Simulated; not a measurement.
# Mo4O12, r2SCAN: a self-consistent calculation at fixed positions

Program: an electronic-structure code (development build), plane waves with its own PAW datasets. The cell is strained, with displaced atoms. It was generated, and needn't be a real material.

## Input

Lengths are in Å, energies in eV and positions fractional. Keys for the starting density, mixing and convergence are left out.

```yaml
crystal:
  lattice:
    - [3.896774, -0.001867, 0.033855]
    - [-0.006527, 13.772585, 0.269316]
    - [0.031629, 0.07196, 3.669847]
  atoms:
    - { symbol: Mo, position: [0.087869, 0.097895, 0.255181] }
    - { symbol: Mo, position: [0.914208, 0.899111, 0.744844] }
    - { symbol: Mo, position: [0.584944, 0.400111, 0.740657] }
    - { symbol: Mo, position: [0.404897, 0.602816, 0.238672] }
    - { symbol: O, position: [0.08345, 0.249578, 0.246063] }
    - { symbol: O, position: [0.91904, 0.749287, 0.755831] }
    - { symbol: O, position: [0.590139, 0.247403, 0.742019] }
    - { symbol: O, position: [0.416896, 0.748019, 0.257507] }
    - { symbol: O, position: [0.59176, 0.088677, 0.245194] }
    - { symbol: O, position: [0.396149, 0.909854, 0.743202] }
    - { symbol: O, position: [0.086136, 0.411794, 0.745888] }
    - { symbol: O, position: [0.903106, 0.587921, 0.244689] }
    - { symbol: O, position: [0.083532, 0.928749, 0.251106] }
    - { symbol: O, position: [0.908624, 0.067436, 0.754854] }
    - { symbol: O, position: [0.584019, 0.569238, 0.752051] }
    - { symbol: O, position: [0.416391, 0.430238, 0.260902] }
kpoints:
  mp_grid: { grid: [5, 2, 5], shift: [0.5, 0.5, 0.5] }
magnetization:
  spin_polarized: false
scf:
  occupations: { method: fermi_dirac }
  lower_state_search: "off"
hamiltonian:
  pseudopotentials: { kind: paw }
  xc: r2scan
basis:
  ecutwfc: 500
```

## Result

- Free energy: -26680.4352 eV per cell, -1667.5272 eV per atom (its zero depends on the PAW datasets)
- Energy extrapolated to zero smearing: -26680.3895 eV per cell
- Valence electrons: 128
- k-points at the start of the run: 25
- Spin: not polarised

Electrons near each atom are the smooth valence density's integral over a sphere (radii in Å: Mo 1.40, O 0.95). The spheres may overlap, only waves up to 11 Å⁻¹ are summed, and the values aren't ionic charges.

| Atom | Electrons |
|---|---|
| Mo 1 | 12.80 |
| Mo 2 | 12.89 |
| Mo 3 | 12.82 |
| Mo 4 | 12.82 |
| O 5 | 5.34 |
| O 6 | 5.37 |
| O 7 | 5.34 |
| O 8 | 5.39 |
| O 9 | 5.70 |
| O 10 | 5.71 |
| O 11 | 5.69 |
| O 12 | 5.69 |
| O 13 | 5.73 |
| O 14 | 5.71 |
| O 15 | 5.70 |
| O 16 | 5.73 |

Long-wave Fourier components of the smooth valence density, as the integral over the cell of the density times exp(-iG·r), in electrons:

| h k l | d, Å | Re | Im |
|---|---|---|---|
| 0 1 0 | 13.765 | 0.16 | 0.55 |
| 0 2 0 | 6.882 | 16.3 | -0.14 |
| 0 3 0 | 4.588 | 0.43 | -0.29 |
| 1 0 0 | 3.896 | 0.48 | -0.29 |
| 1 -1 0 | 3.751 | 25.2 | -0.36 |
| 1 1 0 | 3.748 | 26.8 | 0.25 |
| 0 0 1 | 3.667 | -0.86 | 0.02 |
| 0 1 1 | 3.579 | -0.23 | 0.72 |
| 0 1 -1 | 3.510 | -0.34 | 0.86 |
| 0 4 0 | 3.441 | -23.2 | 0.48 |
| 1 -2 0 | 3.393 | -0.10 | -0.64 |
| 1 2 0 | 3.389 | 0.91 | 0.65 |
| 0 2 1 | 3.290 | -33.4 | -1.89 |
| 0 2 -1 | 3.185 | 32.4 | -2.05 |

This state isn't known to be the ground state.
